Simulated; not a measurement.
# CuLa, r2SCAN: a self-consistent calculation at fixed positions

Program: an electronic-structure code (development build), plane waves with its own PAW datasets. The cell is a known structure type with other elements put in, then strained and with its atoms displaced. It was generated, and needn't be a real material.

## Input

Lengths are in Å, energies in eV and positions fractional. Keys for the starting density, mixing and convergence are left out.

```yaml
crystal:
  lattice:
    - [3.648567, -0.0492, 0.070281]
    - [-0.0492, 3.600522, -0.009068]
    - [0.070281, -0.009068, 3.538222]
  atoms:
    - { symbol: Cu, position: [0.013463, 0.99939, 0.015204] }
    - { symbol: La, position: [0.491559, 0.514152, 0.513751] }
kpoints:
  mp_grid: { grid: [5, 5, 5], shift: [0.0, 0.5, 0.0] }
magnetization:
  spin_polarized: false
scf:
  occupations: { method: fermi_dirac }
  lower_state_search: "off"
hamiltonian:
  pseudopotentials: { kind: paw }
  xc: r2scan
basis:
  ecutwfc: 500
```

## Result

- Free energy: -12896.1230 eV per cell, -6448.0615 eV per atom (its zero depends on the PAW datasets)
- Energy extrapolated to zero smearing: -12896.0944 eV per cell
- Valence electrons: 30
- k-points at the start of the run: 63
- Spin: not polarised

Electrons near each atom are the smooth valence density's integral over a sphere (radii in Å: Cu 1.40, La 1.40). The spheres may overlap, only waves up to 11 Å⁻¹ are summed, and the values aren't ionic charges.

| Atom | Electrons |
|---|---|
| Cu 1 | 18.48 |
| La 2 | 8.29 |

Long-wave Fourier components of the smooth valence density, as its integral over the cell times exp(-iG·r), in electrons:

| h k l | d, Å | Re | Im |
|---|---|---|---|
| 1 0 0 | 3.645 | 10.5 | -1.63 |
| 0 1 0 | 3.599 | 10.6 | 0.53 |
| 0 0 1 | 3.536 | 10.5 | -1.05 |
| 1 -1 0 | 2.597 | 16.4 | -0.78 |
| 1 0 1 | 2.589 | 16.2 | -2.52 |
| 0 1 -1 | 2.528 | 16.1 | 1.32 |
| 1 1 0 | 2.527 | 16.1 | -1.18 |
| 0 1 1 | 2.517 | 16.0 | -1.70 |
| 1 0 -1 | 2.490 | 15.9 | 0.52 |
| 1 -1 1 | 2.124 | 9.78 | -2.27 |
| 1 1 1 | 2.080 | 9.76 | -1.83 |
| 1 -1 -1 | 2.063 | 9.94 | -0.30 |
| 1 1 -1 | 2.033 | 9.86 | 0.09 |
| 2 0 0 | 1.823 | 11.2 | -1.69 |

This state isn't known to be the ground state.
